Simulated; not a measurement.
# Pr2Ta6, r2SCAN +U: a self-consistent calculation at fixed positions

Program: an electronic-structure code (development build), plane waves with its own PAW datasets. The cell is a known structure type with other elements put in, at an estimated volume. It was generated, and needn't be a real material.

## Input

Lengths are in Å, energies in eV and positions fractional. Keys for the starting density, mixing and convergence are left out.

```yaml
crystal:
  lattice:
    - [5.562679, 0.0, 0.0]
    - [0.0, 5.562679, 0.0]
    - [0.0, 0.0, 5.562679]
  atoms:
    - { symbol: Pr, position: [0.0, 0.0, 0.0] }
    - { symbol: Pr, position: [0.5, 0.5, 0.5] }
    - { symbol: Ta, position: [0.25, 0.0, 0.5] }
    - { symbol: Ta, position: [0.5, 0.75, 0.0] }
    - { symbol: Ta, position: [0.75, 0.0, 0.5] }
    - { symbol: Ta, position: [0.5, 0.25, 0.0] }
    - { symbol: Ta, position: [0.0, 0.5, 0.75] }
    - { symbol: Ta, position: [0.0, 0.5, 0.25] }
kpoints:
  mp_grid: { grid: [3, 3, 3], shift: [0.0, 0.0, 0.0] }
magnetization:
  spin_polarized: false
scf:
  occupations: { method: fermi_dirac, width: 0.0757 }
hamiltonian:
  pseudopotentials: { kind: paw }
  xc: r2scan
  hubbard:
    projectors: all-electron-ortho-atomic
    sites: [{ species: Pr, l: f, u_eff: 4.66 }]
basis:
  ecutwfc: 500
```

## Result

- Free energy: -73553.2112 eV per cell, -9194.1514 eV per atom (its zero depends on the PAW datasets)
- Energy extrapolated to zero smearing: -73553.1255 eV per cell
- Valence electrons: 104
- k-points at the start of the run: 14 (the crystal's symmetry wasn't imposed)
- Spin: not polarised

Electrons near each atom are the smooth valence density's integral over a sphere (radii in Å: Pr 1.40, Ta 1.40). The spheres may overlap, only waves up to 11 Å⁻¹ are summed, and the values aren't ionic charges.

| Atom | Electrons |
|---|---|
| Pr 1 | 10.74 |
| Pr 2 | 10.74 |
| Ta 3 | 11.10 |
| Ta 4 | 11.10 |
| Ta 5 | 11.10 |
| Ta 6 | 11.10 |
| Ta 7 | 11.10 |
| Ta 8 | 11.10 |

Eigenvalues of the Hubbard occupation matrices (for one spin):

- Pr 1 4f: 0.01 0.01 0.02 0.02 0.02 0.02 0.97
- Pr 2 4f: 0.01 0.01 0.02 0.02 0.02 0.02 0.97

Long-wave Fourier components of the smooth valence density, as its integral over the cell times exp(-iG·r), in electrons:

| h k l | d, Å | Re | Im |
|---|---|---|---|
| 0 1 1 | 3.933 | -1.69 | 0.00 |
| 0 1 -1 | 3.933 | -1.67 | 0.00 |
| 1 0 1 | 3.933 | -1.68 | 0.00 |
| 1 0 -1 | 3.933 | -1.68 | 0.00 |
| 1 1 0 | 3.933 | -1.68 | 0.00 |
| 1 -1 0 | 3.933 | -1.68 | 0.00 |
| 1 1 -1 | 3.212 | 0.03 | 0.00 |
| 1 -1 1 | 3.212 | -0.03 | 0.00 |
| 0 0 2 | 2.781 | 21.9 | 0.00 |
| 0 2 0 | 2.781 | 21.9 | 0.00 |
| 2 0 0 | 2.781 | 21.9 | 0.00 |
| 0 1 2 | 2.488 | 20.0 | 0.00 |
| 0 1 -2 | 2.488 | 20.0 | 0.00 |
| 0 2 1 | 2.488 | -20.0 | 0.00 |

This state isn't known to be the ground state.
